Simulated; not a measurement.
# S6Tl6B2, a composed functional: a self-consistent calculation at fixed positions

Program: an electronic-structure code (development build), plane waves with its own PAW datasets. The cell is a known structure type with other elements put in, at an estimated volume, with no exact symmetry. It was generated, and needn't be a real material.

## Input

Lengths are in Å, energies in eV and positions fractional. Keys for the starting density, mixing and convergence are left out.

```yaml
crystal:
  lattice:
    - [5.62487651, -0.10708115, 0.0398574]
    - [-0.190776, 9.84225595, 0.14240261]
    - [-0.92904659, 0.11584564, 6.74863225]
  atoms:
    - { symbol: S, position: [0.672323, 0.236777, 0.467765] }
    - { symbol: S, position: [0.327994, 0.7506, 0.564944] }
    - { symbol: Tl, position: [0.730515, 0.565113, 0.329393] }
    - { symbol: Tl, position: [0.233593, 0.087451, 0.661251] }
    - { symbol: Tl, position: [0.249072, 0.446038, 0.671347] }
    - { symbol: Tl, position: [0.712769, 0.96364, 0.31258] }
    - { symbol: B, position: [0.40732, 0.233609, 0.24735] }
    - { symbol: B, position: [0.618465, 0.741503, 0.758012] }
    - { symbol: S, position: [0.273304, 0.065058, 0.178301] }
    - { symbol: S, position: [0.754538, 0.57773, 0.877265] }
    - { symbol: S, position: [0.75854, 0.90974, 0.820333] }
    - { symbol: S, position: [0.253169, 0.415569, 0.146388] }
    - { symbol: Tl, position: [0.862364, 0.249665, 0.98065] }
    - { symbol: Tl, position: [0.185977, 0.756512, 0.016968] }
kpoints:
  mp_grid: { grid: [3, 2, 3], shift: [0.0, 0.0, 0.5] }
magnetization:
  spin_polarized: false
scf:
  occupations: { method: gaussian, width: 0.0468 }
  lower_state_search: "off"
hamiltonian:
  pseudopotentials: { kind: paw }
  xc: { exchange: slater, correlation: lyp }
basis:
  ecutwfc: 420
```

## Result

- Free energy: -71631.3446 eV per cell, -5116.5246 eV per atom (its zero depends on the PAW datasets)
- Energy extrapolated to zero smearing: -71631.3446 eV per cell
- Valence electrons: 120
- k-points at the start of the run: 10
- Spin: not polarised

Electrons near each atom are the smooth valence density's integral over a sphere (radii in Å: S 1.32, Tl 1.40, B 1.15). The spheres may overlap, only waves up to 11 Å⁻¹ are summed, and the values aren't ionic charges.

| Atom | Electrons |
|---|---|
| S 1 | 5.21 |
| S 2 | 5.19 |
| Tl 3 | 11.11 |
| Tl 4 | 11.10 |
| Tl 5 | 11.12 |
| Tl 6 | 11.18 |
| B 7 | 2.79 |
| B 8 | 2.93 |
| S 9 | 5.35 |
| S 10 | 5.26 |
| S 11 | 5.31 |
| S 12 | 5.16 |
| Tl 13 | 11.14 |
| Tl 14 | 11.14 |

Long-wave Fourier components of the smooth valence density, as the integral over the cell of the density times exp(-iG·r), in electrons:

| h k l | d, Å | Re | Im |
|---|---|---|---|
| 0 1 0 | 9.834 | 0.82 | -2.13 |
| 0 0 1 | 6.753 | 2.97 | -0.10 |
| 0 1 1 | 5.644 | -0.17 | -0.11 |
| 1 0 0 | 5.575 | -0.16 | -1.58 |
| 0 1 -1 | 5.492 | -2.23 | 4.95 |
| 1 -1 0 | 4.923 | 0.28 | 4.20 |
| 0 2 0 | 4.917 | 4.73 | -4.99 |
| 1 1 0 | 4.780 | -1.92 | -2.60 |
| 1 0 -1 | 4.599 | -3.12 | -4.81 |
| 1 -1 -1 | 4.245 | -4.46 | -2.82 |
| 1 1 -1 | 4.091 | 7.37 | -2.94 |
| 1 0 1 | 4.051 | 29.6 | 4.82 |
| 0 2 1 | 4.031 | -18.6 | -0.58 |
| 0 2 -1 | 3.921 | -15.9 | 9.15 |

This state isn't known to be the ground state.
